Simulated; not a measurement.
# BI2, PBE: a self-consistent calculation at fixed positions

Program: an electronic-structure code (development build), plane waves with its own PAW datasets. The cell is a known structure type with other elements put in, then strained and with its atoms displaced. It was generated, and needn't be a real material.

## Input

Lengths are in Å, energies in eV and positions fractional. Keys for the starting density, mixing and convergence are left out.

```yaml
crystal:
  lattice:
    - [1.976105, 3.398144, 0.020953]
    - [-1.990318, 3.40635, 0.006266]
    - [0.024147, 0.025837, 6.511619]
  atoms:
    - { symbol: B, position: [0.987489, 0.97964, 0.006731] }
    - { symbol: I, position: [0.353498, 0.34327, 0.242936] }
    - { symbol: I, position: [0.725679, 0.601859, 0.772716] }
kpoints:
  mp_grid: { grid: [5, 5, 3], shift: [0.5, 0.5, 0.0] }
magnetization:
  spin_polarized: false
scf:
  occupations: { method: cold, width: 0.0274 }
  lower_state_search: "off"
hamiltonian:
  pseudopotentials: { kind: paw }
  xc: pbe
basis:
  ecutwfc: 420
```

## Result

- Free energy: -15178.9593 eV per cell, -5059.6531 eV per atom (its zero depends on the PAW datasets)
- Energy extrapolated to zero smearing: -15178.9593 eV per cell
- Valence electrons: 37
- k-points at the start of the run: 38
- Spin: not polarised

Electrons near each atom are the smooth valence density's integral over a sphere (radii in Å: B 1.15, I 1.40). The spheres may overlap, only waves up to 11 Å⁻¹ are summed, and the values aren't ionic charges.

| Atom | Electrons |
|---|---|
| B 1 | 2.10 |
| I 2 | 14.99 |
| I 3 | 15.00 |

Long-wave Fourier components of the smooth valence density, as its integral over the cell times exp(-iG·r), in electrons:

| h k l | d, Å | Re | Im |
|---|---|---|---|
| 0 0 1 | 6.511 | 5.22 | -0.24 |
| 0 1 0 | 3.433 | -13.7 | -2.45 |
| 1 0 0 | 3.420 | -7.01 | 2.22 |
| 1 1 0 | 3.402 | -7.43 | 0.94 |
| 0 0 2 | 3.256 | -19.7 | 1.96 |
| 1 0 1 | 3.041 | -17.3 | 5.75 |
| 0 1 -1 | 3.040 | 14.3 | 3.17 |
| 0 1 1 | 3.034 | -14.7 | -1.87 |
| 1 1 1 | 3.025 | 18.8 | -2.06 |
| 1 0 -1 | 3.015 | 18.6 | -3.42 |
| 1 1 -1 | 3.006 | -18.0 | 0.82 |
| 1 0 2 | 2.371 | 3.82 | -1.17 |
| 0 1 -2 | 2.365 | 13.1 | 3.59 |
| 1 1 2 | 2.362 | 9.48 | -1.42 |

This state isn't known to be the ground state.
